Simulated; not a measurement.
# Ge2ZnP4, PBE: a self-consistent calculation at fixed positions

Program: an electronic-structure code (development build), plane waves with its own PAW datasets. The cell is a crystal's, with a point defect. It was generated, and needn't be a real material.

## Input

Lengths are in Å, energies in eV and positions fractional. Keys for the starting density, mixing and convergence are left out.

```yaml
crystal:
  lattice:
    - [0.001747, 5.548048, -0.005914]
    - [5.533939, 0.001747, 0.008095]
    - [2.759866, 2.780725, -5.481312]
  atoms:
    - { symbol: Ge, position: [0.506048, 0.508005, 0.975191] }
    - { symbol: Ge, position: [0.270071, 0.746887, 0.481429] }
    - { symbol: Zn, position: [0.776127, 0.308491, 0.468371] }
    - { symbol: P, position: [0.326697, 0.366881, 0.780222] }
    - { symbol: P, position: [0.582137, 0.153353, 0.256035] }
    - { symbol: P, position: [0.937737, 0.875386, 0.714632] }
    - { symbol: P, position: [0.172297, 0.651994, 0.229258] }
kpoints:
  mp_grid: { grid: [4, 4, 4], shift: [0.0, 0.5, 0.0] }
magnetization:
  spin_polarized: false
scf:
  occupations: { method: fermi_dirac, width: 0.0197 }
  lower_state_search: "off"
hamiltonian:
  pseudopotentials: { kind: paw }
  xc: pbe
total_charge: -2
basis:
  ecutwfc: 420
```

## Result

- Free energy: -14918.9706 eV per cell, -2131.2815 eV per atom (its zero depends on the PAW datasets)
- Energy extrapolated to zero smearing: -14918.9706 eV per cell
- Valence electrons: 62
- k-points at the start of the run: 32
- Spin: not polarised

Electrons near each atom are the smooth valence density's integral over a sphere (radii in Å: Ge 1.40, Zn 1.40, P 1.39). The spheres may overlap, only waves up to 11 Å⁻¹ are summed, and the values aren't ionic charges.

| Atom | Electrons |
|---|---|
| Ge 1 | 13.28 |
| Ge 2 | 13.50 |
| Zn 3 | 11.31 |
| P 4 | 4.58 |
| P 5 | 4.69 |
| P 6 | 4.59 |
| P 7 | 4.76 |

Long-wave Fourier components of the smooth valence density, as its integral over the cell times exp(-iG·r), in electrons:

| h k l | d, Å | Re | Im |
|---|---|---|---|
| 0 0 1 | 5.482 | -10.1 | -1.76 |
| 1 0 1 | 4.955 | -11.5 | 1.82 |
| 0 1 0 | 4.946 | -15.5 | 2.70 |
| 1 0 0 | 4.946 | -11.4 | -4.28 |
| 0 1 1 | 4.935 | -9.63 | -3.30 |
| 1 1 1 | 3.919 | -8.97 | 2.96 |
| 1 -1 0 | 3.917 | -9.13 | -1.46 |
| 1 -1 1 | 3.192 | 27.2 | 12.8 |
| 1 1 0 | 3.189 | 28.3 | 1.50 |
| 1 1 2 | 3.188 | 27.9 | -5.97 |
| 1 -1 -1 | 3.182 | 28.2 | -11.3 |
| 1 0 2 | 3.055 | -9.70 | -3.79 |
| 0 1 -1 | 3.054 | -6.51 | -0.79 |
| 1 0 -1 | 3.049 | -10.7 | 1.10 |

This state isn't known to be the ground state.
